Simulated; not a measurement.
# Se8P2Cu6, PBE: a self-consistent calculation at fixed positions

Program: an electronic-structure code (development build), plane waves with its own PAW datasets. The cell matches entry 1531879 of the Crystallography Open Database, at 0.990 times its volume per atom.

## Input

Lengths are in Å, energies in eV and positions fractional. Keys for the starting density, mixing and convergence are left out.

```yaml
crystal:
  lattice:
    - [7.658115, 0.0, 0.0]
    - [0.0, 6.632715, 0.0]
    - [0.0, 0.0, 6.354691]
  atoms:
    - { symbol: Se, position: [0.5, 0.68351, 0.64934] }
    - { symbol: Se, position: [0.0, 0.31649, 0.14934] }
    - { symbol: P, position: [0.5, 0.67577, 0.00079] }
    - { symbol: P, position: [0.0, 0.32423, 0.50079] }
    - { symbol: Se, position: [0.5, 0.36266, 0.12443] }
    - { symbol: Se, position: [0.0, 0.63734, 0.62443] }
    - { symbol: Cu, position: [0.25567, 0.18008, 0.98917] }
    - { symbol: Cu, position: [0.24433, 0.81992, 0.48917] }
    - { symbol: Cu, position: [0.74433, 0.18008, 0.98917] }
    - { symbol: Cu, position: [0.75567, 0.81992, 0.48917] }
    - { symbol: Se, position: [0.23839, 0.16421, 0.61509] }
    - { symbol: Se, position: [0.26161, 0.83579, 0.11509] }
    - { symbol: Se, position: [0.76161, 0.16421, 0.61509] }
    - { symbol: Se, position: [0.73839, 0.83579, 0.11509] }
    - { symbol: Cu, position: [0.5, 0.35175, 0.50364] }
    - { symbol: Cu, position: [0.0, 0.64825, 0.00364] }
kpoints:
  mp_grid: { grid: [3, 3, 3], shift: [0.0, 0.5, 0.0] }
magnetization:
  spin_polarized: false
scf:
  occupations: { method: fermi_dirac }
  lower_state_search: "off"
hamiltonian:
  pseudopotentials: { kind: paw }
  xc: pbe
basis:
  ecutwfc: 420
```

## Result

- Free energy: -85017.1025 eV per cell, -5313.5689 eV per atom (its zero depends on the PAW datasets)
- Energy extrapolated to zero smearing: -85017.0960 eV per cell
- Valence electrons: 252
- k-points at the start of the run: 8
- Spin: not polarised

Electrons near each atom are the smooth valence density's integral over a sphere (radii in Å: Se 1.40, P 1.39, Cu 1.40). The spheres may overlap, only waves up to 11 Å⁻¹ are summed, and the values aren't ionic charges.

| Atom | Electrons |
|---|---|
| Se 1 | 15.27 |
| Se 2 | 15.27 |
| P 3 | 5.00 |
| P 4 | 5.00 |
| Se 5 | 15.25 |
| Se 6 | 15.25 |
| Cu 7 | 18.67 |
| Cu 8 | 18.67 |
| Cu 9 | 18.67 |
| Cu 10 | 18.67 |
| Se 11 | 15.22 |
| Se 12 | 15.22 |
| Se 13 | 15.22 |
| Se 14 | 15.22 |
| Cu 15 | 18.59 |
| Cu 16 | 18.59 |

Long-wave Fourier components of the smooth valence density, as its integral over the cell times exp(-iG·r), in electrons:

| h k l | d, Å | Re | Im |
|---|---|---|---|
| 0 1 0 | 6.633 | 4.61 | 0.00 |
| 1 1 0 | 5.014 | 0.00 | 16.1 |
| 1 -1 0 | 5.014 | 0.00 | -16.1 |
| 1 0 1 | 4.890 | 18.9 | -1.05 |
| 1 0 -1 | 4.890 | 18.9 | 1.05 |
| 0 1 1 | 4.589 | 1.08 | -22.7 |
| 0 1 -1 | 4.589 | -1.08 | -22.7 |
| 1 1 1 | 3.936 | -13.7 | -1.61 |
| 1 1 -1 | 3.936 | -13.7 | 1.61 |
| 1 -1 1 | 3.936 | -13.7 | -1.61 |
| 1 -1 -1 | 3.936 | -13.7 | 1.61 |
| 2 0 0 | 3.829 | -26.5 | 0.00 |
| 0 2 0 | 3.316 | -90.7 | 0.00 |
| 2 1 0 | 3.316 | -93.5 | 0.00 |

This state isn't known to be the ground state.
